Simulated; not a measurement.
# Sb4O10, a composed functional: a self-consistent calculation at fixed positions

Program: an electronic-structure code (development build), plane waves with its own PAW datasets. The cell is disordered. It was generated, and needn't be a real material.

## Input

Lengths are in Å, energies in eV and positions fractional. Keys for the starting density, mixing and convergence are left out.

```yaml
crystal:
  lattice:
    - [5.866178, 0.579602, 0.356475]
    - [1.105788, 5.263316, -0.278177]
    - [0.490586, 0.135057, 5.418157]
  atoms:
    - { symbol: Sb, position: [0.257077, 0.01673, 0.920237] }
    - { symbol: Sb, position: [0.055963, 0.374611, 0.555248] }
    - { symbol: Sb, position: [0.76774, 0.353407, 0.036127] }
    - { symbol: Sb, position: [0.165701, 0.555184, 0.065659] }
    - { symbol: O, position: [0.432963, 0.191577, 0.228672] }
    - { symbol: O, position: [0.742702, 0.974362, 0.262065] }
    - { symbol: O, position: [0.532783, 0.234182, 0.766712] }
    - { symbol: O, position: [0.509718, 0.592233, 0.771101] }
    - { symbol: O, position: [0.992693, 0.822991, 0.691038] }
    - { symbol: O, position: [0.043855, 0.989509, 0.330974] }
    - { symbol: O, position: [0.605775, 0.323913, 0.448979] }
    - { symbol: O, position: [0.468579, 0.97711, 0.500527] }
    - { symbol: O, position: [0.675086, 0.84643, 0.963574] }
    - { symbol: O, position: [0.384844, 0.664607, 0.474231] }
kpoints:
  mp_grid: { grid: [3, 4, 4], shift: [0.0, 0.5, 0.5] }
magnetization:
  spin_polarized: false
scf:
  occupations: { method: fermi_dirac }
  lower_state_search: "off"
hamiltonian:
  pseudopotentials: { kind: paw }
  xc: { exchange: r2scan, correlation: pbe }
basis:
  ecutwfc: 500
```

## Result

- Free energy: -31637.6345 eV per cell, -2259.8310 eV per atom (its zero depends on the PAW datasets)
- Energy extrapolated to zero smearing: -31637.4800 eV per cell
- Valence electrons: 120
- k-points at the start of the run: 24
- Spin: not polarised

Electrons near each atom are the smooth valence density's integral over a sphere (radii in Å: Sb 1.40, O 0.95). The spheres may overlap, only waves up to 11 Å⁻¹ are summed, and the values aren't ionic charges.

| Atom | Electrons |
|---|---|
| Sb 1 | 13.00 |
| Sb 2 | 12.87 |
| Sb 3 | 12.91 |
| Sb 4 | 13.01 |
| O 5 | 5.53 |
| O 6 | 5.33 |
| O 7 | 5.47 |
| O 8 | 5.48 |
| O 9 | 5.39 |
| O 10 | 5.46 |
| O 11 | 5.39 |
| O 12 | 5.35 |
| O 13 | 5.39 |
| O 14 | 5.30 |

Long-wave Fourier components of the smooth valence density, as its integral over the cell times exp(-iG·r), in electrons:

| h k l | d, Å | Re | Im |
|---|---|---|---|
| 1 0 0 | 5.565 | -2.73 | -7.97 |
| 0 0 1 | 5.370 | 8.61 | 1.44 |
| 0 1 0 | 5.134 | -0.72 | -11.5 |
| 1 1 0 | 4.512 | 0.85 | 1.43 |
| 1 0 1 | 4.221 | 5.06 | -0.85 |
| 0 1 -1 | 3.821 | 3.91 | 4.46 |
| 0 1 1 | 3.610 | -5.00 | -1.16 |
| 1 1 1 | 3.602 | 10.8 | -3.16 |
| 1 0 -1 | 3.585 | -3.76 | 4.09 |
| 1 1 -1 | 3.324 | -8.56 | -0.09 |
| 1 -1 0 | 3.309 | -12.8 | -3.47 |
| 1 -1 1 | 3.001 | 1.25 | -5.15 |
| 2 1 0 | 2.830 | -5.98 | 7.24 |
| 2 0 0 | 2.783 | 3.01 | -13.0 |

This state isn't known to be the ground state.
